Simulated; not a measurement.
# CuO4Gd2, r2SCAN: a self-consistent calculation at fixed positions

Program: an electronic-structure code (development build), plane waves with its own PAW datasets. The cell is a slab in vacuum. It was generated, and needn't be a real material.

## Input

Lengths are in Å, energies in eV and positions fractional. Keys for the starting density, mixing and convergence are left out.

```yaml
crystal:
  lattice:
    - [5.491358, 0.0, 0.0]
    - [-2.809678, -8.06536, 0.0]
    - [0.0, 0.0, 10.494358]
  atoms:
    - { symbol: Cu, position: [0.711408, 0.212179, 0.135479], spin: 1.0 }
    - { symbol: O, position: [0.374379, 0.062971, 0.054311] }
    - { symbol: O, position: [0.899723, 0.055768, 0.074152] }
    - { symbol: O, position: [0.657484, 0.558802, 0.076864] }
    - { symbol: O, position: [0.144136, 0.568669, 0.055862] }
    - { symbol: Gd, position: [0.276627, 0.324239, 0.027949], spin: 7.0 }
    - { symbol: Gd, position: [0.499361, 0.771083, 0.067266], spin: 7.0 }
kpoints:
  mp_grid: { grid: [4, 3, 1], shift: [0.0, 0.0, 0.0] }
magnetization:
  spin_polarized: true
scf:
  occupations: { method: gaussian, width: 0.0158 }
hamiltonian:
  pseudopotentials: { kind: paw }
  xc: r2scan
basis:
  ecutwfc: 500
```

## Result

- Free energy: -27595.6408 eV per cell, -3942.2344 eV per atom (its zero depends on the PAW datasets)
- Energy extrapolated to zero smearing: -27595.6408 eV per cell
- Valence electrons: 79
- k-points at the start of the run: 7
- Spin: collinear
- Total spin moment of the cell: about 13.0 μB

Electrons near each atom are the smooth valence density's integral over a sphere (radii in Å: Cu 1.40, O 0.95, Gd 1.40). The spheres may overlap, only waves up to 11 Å⁻¹ are summed, and the values aren't ionic charges. The spin moments are the program's own, from other spheres that don't overlap.

| Atom | Electrons | Spin moment, μB |
|---|---|---|
| Cu 1 | 18.27 | -0.18 |
| O 2 | 5.47 | -0.35 |
| O 3 | 5.47 | -0.35 |
| O 4 | 5.52 | -0.18 |
| O 5 | 5.56 | -0.16 |
| Gd 6 | 15.51 | 6.91 |
| Gd 7 | 15.65 | 6.79 |

Long-wave Fourier components of the smooth valence density, as its integral over the cell times exp(-iG·r), in electrons:

| h k l | d, Å | Re | Im |
|---|---|---|---|
| 0 0 1 | 10.494 | 66.1 | -33.4 |
| 0 1 0 | 8.065 | -0.74 | -15.7 |
| 0 1 1 | 6.395 | -11.1 | -13.2 |
| 0 1 -1 | 6.395 | 6.92 | -8.05 |
| 0 0 2 | 5.247 | 36.4 | -49.4 |
| 1 -1 0 | 5.211 | -4.94 | 16.7 |
| 1 0 0 | 5.186 | -19.4 | 2.25 |
| 1 -1 1 | 4.667 | 6.04 | 24.7 |
| 1 -1 -1 | 4.667 | -5.72 | 5.10 |
| 1 0 1 | 4.649 | -5.78 | 5.21 |
| 1 0 -1 | 4.649 | -26.9 | -11.8 |
| 0 1 2 | 4.398 | -14.7 | -3.08 |
| 0 1 -2 | 4.398 | 5.03 | 2.69 |
| 0 2 0 | 4.033 | -18.4 | -9.19 |

This state isn't known to be the ground state.
